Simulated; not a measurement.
# Tl2F6ZrMo, PBE: a self-consistent calculation at fixed positions

Program: an electronic-structure code (development build), plane waves with its own PAW datasets. The cell is a known structure type with other elements put in, then strained and with its atoms displaced. It was generated, and needn't be a real material.

## Input

Lengths are in Å, energies in eV and positions fractional. Keys for the starting density, mixing and convergence are left out.

```yaml
crystal:
  lattice:
    - [0.065993, 4.178892, 4.191576]
    - [4.316322, -0.039086, 4.296655]
    - [4.19006, 4.157709, 0.087176]
  atoms:
    - { symbol: Tl, position: [0.245643, 0.249301, 0.258312] }
    - { symbol: Tl, position: [0.765148, 0.730943, 0.752243] }
    - { symbol: F, position: [0.773057, 0.222482, 0.221706] }
    - { symbol: F, position: [0.240612, 0.780419, 0.226733] }
    - { symbol: F, position: [0.232217, 0.781484, 0.759186] }
    - { symbol: F, position: [0.742961, 0.248303, 0.776703] }
    - { symbol: F, position: [0.247801, 0.228078, 0.764491] }
    - { symbol: F, position: [0.791505, 0.749524, 0.226127] }
    - { symbol: Zr, position: [0.49149, 0.491275, 0.510638] }
    - { symbol: Mo, position: [0.010903, 0.992144, 0.986653] }
kpoints:
  mp_grid: { grid: [4, 4, 4], shift: [0.5, 0.0, 0.5] }
magnetization:
  spin_polarized: false
scf:
  occupations: { method: fermi_dirac }
  lower_state_search: "off"
hamiltonian:
  pseudopotentials: { kind: paw }
  xc: pbe
basis:
  ecutwfc: 420
```

## Result

- Free energy: -36878.2680 eV per cell, -3687.8268 eV per atom (its zero depends on the PAW datasets)
- Energy extrapolated to zero smearing: -36878.1103 eV per cell
- Valence electrons: 94
- k-points at the start of the run: 32
- Spin: not polarised

Electrons near each atom are the smooth valence density's integral over a sphere (radii in Å: Tl 1.40, F 0.96, Zr 1.40, Mo 1.40). The spheres may overlap, only waves up to 11 Å⁻¹ are summed, and the values aren't ionic charges.

| Atom | Electrons |
|---|---|
| Tl 1 | 11.21 |
| Tl 2 | 11.21 |
| F 3 | 6.75 |
| F 4 | 6.75 |
| F 5 | 6.80 |
| F 6 | 6.75 |
| F 7 | 6.77 |
| F 8 | 6.75 |
| Zr 9 | 10.02 |
| Mo 10 | 13.61 |

Long-wave Fourier components of the smooth valence density, as its integral over the cell times exp(-iG·r), in electrons:

| h k l | d, Å | Re | Im |
|---|---|---|---|
| 0 1 0 | 4.956 | 5.41 | -0.12 |
| 1 1 1 | 4.895 | 6.47 | 0.32 |
| 1 0 0 | 4.795 | 6.75 | -1.48 |
| 0 0 1 | 4.762 | 6.69 | 1.59 |
| 0 1 1 | 4.217 | 12.4 | 0.12 |
| 1 1 0 | 4.197 | 12.2 | -0.01 |
| 1 0 1 | 4.188 | 12.2 | 0.16 |
| 1 2 1 | 3.045 | 17.7 | 0.05 |
| 1 -1 0 | 2.993 | 16.8 | -5.78 |
| 0 1 -1 | 2.970 | 16.8 | 1.38 |
| 2 1 1 | 2.959 | 16.5 | 1.69 |
| 1 1 2 | 2.950 | 16.8 | 0.20 |
| 1 0 -1 | 2.909 | 16.3 | 2.59 |
| 0 2 1 | 2.583 | -0.96 | 0.94 |

This state isn't known to be the ground state.
